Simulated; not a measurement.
# O6Au4, PBE: a self-consistent calculation at fixed positions

Program: an electronic-structure code (development build), plane waves with its own PAW datasets. The cell is strained, with displaced atoms. It was generated, and needn't be a real material.

## Input

Lengths are in Å, energies in eV and positions fractional. Keys for the starting density, mixing and convergence are left out.

```yaml
crystal:
  lattice:
    - [-0.007285, 0.065969, 3.96887]
    - [0.013743, -5.335136, 1.894024]
    - [6.571026, -0.054183, -1.996608]
  atoms:
    - { symbol: O, position: [0.89267, 0.017434, 0.015703] }
    - { symbol: O, position: [0.565629, 0.492973, 0.481897] }
    - { symbol: O, position: [0.967175, 0.511529, 0.186194] }
    - { symbol: O, position: [0.343315, 0.471786, 0.848033] }
    - { symbol: O, position: [0.522699, 0.013907, 0.335226] }
    - { symbol: O, position: [0.227567, 0.944459, 0.650777] }
    - { symbol: Au, position: [0.557057, 0.765679, 0.937219] }
    - { symbol: Au, position: [0.406918, 0.269234, 0.08719] }
    - { symbol: Au, position: [0.403758, 0.231928, 0.569464] }
    - { symbol: Au, position: [0.065681, 0.727565, 0.416385] }
kpoints:
  mp_grid: { grid: [5, 4, 3], shift: [0.5, 0.5, 0.0] }
magnetization:
  spin_polarized: false
scf:
  occupations: { method: gaussian, width: 0.0686 }
  lower_state_search: "off"
hamiltonian:
  pseudopotentials: { kind: paw }
  xc: pbe
basis:
  ecutwfc: 420
```

## Result

- Free energy: -55985.7892 eV per cell, -5598.5789 eV per atom (its zero depends on the PAW datasets)
- Energy extrapolated to zero smearing: -55985.7892 eV per cell
- Valence electrons: 112
- k-points at the start of the run: 30
- Spin: not polarised

Electrons near each atom are the smooth valence density's integral over a sphere (radii in Å: O 0.95, Au 1.40). The spheres may overlap, only waves up to 11 Å⁻¹ are summed, and the values aren't ionic charges.

| Atom | Electrons |
|---|---|
| O 1 | 5.42 |
| O 2 | 5.59 |
| O 3 | 5.60 |
| O 4 | 5.57 |
| O 5 | 5.54 |
| O 6 | 5.57 |
| Au 7 | 17.74 |
| Au 8 | 17.86 |
| Au 9 | 17.91 |
| Au 10 | 18.17 |

Long-wave Fourier components of the smooth valence density, as the integral over the cell of the density times exp(-iG·r), in electrons:

| h k l | d, Å | Re | Im |
|---|---|---|---|
| 0 0 1 | 6.567 | -0.57 | -5.65 |
| 0 1 0 | 5.366 | -1.03 | -0.05 |
| 0 1 1 | 4.168 | -0.55 | 3.48 |
| 0 1 -1 | 4.142 | 0.63 | -3.14 |
| 1 0 -1 | 3.622 | -15.0 | 22.5 |
| 1 0 0 | 3.611 | -24.8 | -17.6 |
| 1 1 -1 | 3.546 | -18.6 | -18.4 |
| 1 1 0 | 3.544 | -13.4 | 23.8 |
| 0 0 2 | 3.284 | 29.1 | -0.11 |
| 1 0 -2 | 2.861 | -3.65 | -6.32 |
| 1 0 1 | 2.846 | -5.14 | -0.28 |
| 1 1 -2 | 2.819 | -3.38 | 0.38 |
| 1 1 1 | 2.816 | 6.08 | -4.38 |
| 0 1 2 | 2.809 | -31.3 | -2.88 |

This state isn't known to be the ground state.
